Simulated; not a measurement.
# ZrSrO3Ca2As2, r2SCAN: a self-consistent calculation at fixed positions

Program: an electronic-structure code (development build), plane waves with its own PAW datasets. The cell is a stack of two films. It was generated, and needn't be a real material.

## Input

Lengths are in Å, energies in eV and positions fractional. Keys for the starting density, mixing and convergence are left out.

```yaml
crystal:
  lattice:
    - [3.992406, 0.072157, 0.017047]
    - [-0.072157, -4.126051, -0.021232]
    - [0.043569, 0.054264, 10.529516]
  atoms:
    - { symbol: Zr, position: [0.419747, 0.773027, 0.308137] }
    - { symbol: Sr, position: [0.981502, 0.247306, 0.118822] }
    - { symbol: O, position: [0.949449, 0.799602, 0.333305] }
    - { symbol: O, position: [0.492746, 0.796023, 0.075484] }
    - { symbol: O, position: [0.496008, 0.282264, 0.306475] }
    - { symbol: Ca, position: [0.780859, 0.302648, 0.580919] }
    - { symbol: Ca, position: [0.281949, 0.825305, 0.848874] }
    - { symbol: As, position: [0.243274, 0.815074, 0.592697] }
    - { symbol: As, position: [0.728518, 0.278621, 0.85688] }
kpoints:
  mp_grid: { grid: [5, 5, 2], shift: [0.0, 0.5, 0.0] }
magnetization:
  spin_polarized: false
scf:
  occupations: { method: cold, width: 0.0126 }
  lower_state_search: "off"
hamiltonian:
  pseudopotentials: { kind: paw }
  xc: r2scan
total_charge: -2
basis:
  ecutwfc: 500
```

## Result

- Free energy: -22820.3900 eV per cell, -2535.5989 eV per atom (its zero depends on the PAW datasets)
- Energy extrapolated to zero smearing: -22820.3900 eV per cell
- Valence electrons: 92
- k-points at the start of the run: 26
- Spin: not polarised

Electrons near each atom are the smooth valence density's integral over a sphere (radii in Å: Zr 1.40, Sr 1.40, O 0.95, Ca 1.40, As 1.40). The spheres may overlap, only waves up to 11 Å⁻¹ are summed, and the values aren't ionic charges.

| Atom | Electrons |
|---|---|
| Zr 1 | 10.52 |
| Sr 2 | 8.11 |
| O 3 | 5.82 |
| O 4 | 5.59 |
| O 5 | 5.78 |
| Ca 6 | 8.62 |
| Ca 7 | 8.73 |
| As 8 | 14.41 |
| As 9 | 14.43 |

Long-wave Fourier components of the smooth valence density, as its integral over the cell times exp(-iG·r), in electrons:

| h k l | d, Å | Re | Im |
|---|---|---|---|
| 0 0 1 | 10.529 | -2.78 | 1.73 |
| 0 0 2 | 5.264 | -6.06 | 4.19 |
| 0 1 0 | 4.124 | 6.91 | 5.21 |
| 1 0 0 | 3.990 | -7.38 | -1.81 |
| 0 1 -1 | 3.853 | -6.95 | -10.7 |
| 0 1 1 | 3.827 | 4.99 | -10.3 |
| 1 0 1 | 3.741 | -4.23 | 11.9 |
| 1 0 -1 | 3.721 | 0.23 | 4.72 |
| 0 0 3 | 3.510 | -1.85 | 20.6 |
| 0 1 -2 | 3.262 | -2.74 | 1.92 |
| 0 1 2 | 3.231 | 3.40 | -1.04 |
| 1 0 2 | 3.193 | -3.78 | -7.86 |
| 1 0 -2 | 3.168 | 12.7 | 7.54 |
| 1 -1 0 | 2.920 | -30.9 | -4.37 |

This state isn't known to be the ground state.
